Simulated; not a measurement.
# Cs2Au2F2, r2SCAN: a self-consistent calculation at fixed positions

Program: an electronic-structure code (development build), plane waves with its own PAW datasets. The cell is a known structure type with other elements put in, at an estimated volume. It was generated, and needn't be a real material.

## Input

Lengths are in Å, energies in eV and positions fractional. Keys for the starting density, mixing and convergence are left out.

```yaml
crystal:
  lattice:
    - [5.681575, 0.0, 0.0]
    - [0.0, 4.872927, 0.0]
    - [0.0, 0.0, 6.56066]
  atoms:
    - { symbol: Cs, position: [0.25, 0.5, 0.7107] }
    - { symbol: Cs, position: [0.75, 0.5, 0.2893] }
    - { symbol: Au, position: [0.0, 0.0, 0.0] }
    - { symbol: Au, position: [0.5, 0.0, 0.0] }
    - { symbol: F, position: [0.25, 0.0, 0.2907] }
    - { symbol: F, position: [0.75, 0.0, 0.7093] }
kpoints:
  mp_grid: { grid: [3, 4, 3], shift: [0.5, 0.0, 0.5] }
magnetization:
  spin_polarized: false
scf:
  occupations: { method: fermi_dirac, width: 0.0381 }
  lower_state_search: "off"
hamiltonian:
  pseudopotentials: { kind: paw }
  xc: r2scan
basis:
  ecutwfc: 500
```

## Result

- Free energy: -39318.4705 eV per cell, -6553.0784 eV per atom (its zero depends on the PAW datasets)
- Energy extrapolated to zero smearing: -39318.4572 eV per cell
- Valence electrons: 70
- k-points at the start of the run: 12
- Spin: not polarised

Electrons near each atom are the smooth valence density's integral over a sphere (radii in Å: Cs 1.40, Au 1.40, F 0.96). The spheres may overlap, only waves up to 11 Å⁻¹ are summed, and the values aren't ionic charges.

| Atom | Electrons |
|---|---|
| Cs 1 | 6.68 |
| Cs 2 | 6.68 |
| Au 3 | 17.77 |
| Au 4 | 17.77 |
| F 5 | 6.64 |
| F 6 | 6.64 |

Long-wave Fourier components of the smooth valence density, as its integral over the cell times exp(-iG·r), in electrons:

| h k l | d, Å | Re | Im |
|---|---|---|---|
| 0 0 1 | 6.561 | 27.4 | 0.00 |
| 0 1 0 | 4.873 | 33.3 | 0.00 |
| 1 0 1 | 4.295 | -2.51 | 0.00 |
| 1 0 -1 | 4.295 | 2.51 | 0.00 |
| 0 1 1 | 3.912 | 27.4 | 0.00 |
| 0 1 -1 | 3.912 | 27.4 | 0.00 |
| 0 0 2 | 3.280 | 9.10 | 0.00 |
| 1 1 1 | 3.222 | -17.6 | 0.00 |
| 1 1 -1 | 3.222 | 17.6 | 0.00 |
| 1 -1 1 | 3.222 | -17.6 | 0.00 |
| 1 -1 -1 | 3.222 | 17.6 | 0.00 |
| 1 0 2 | 2.841 | 2.93 | 0.00 |
| 1 0 -2 | 2.841 | -2.93 | 0.00 |
| 2 0 0 | 2.841 | 6.42 | 0.00 |

This state isn't known to be the ground state.
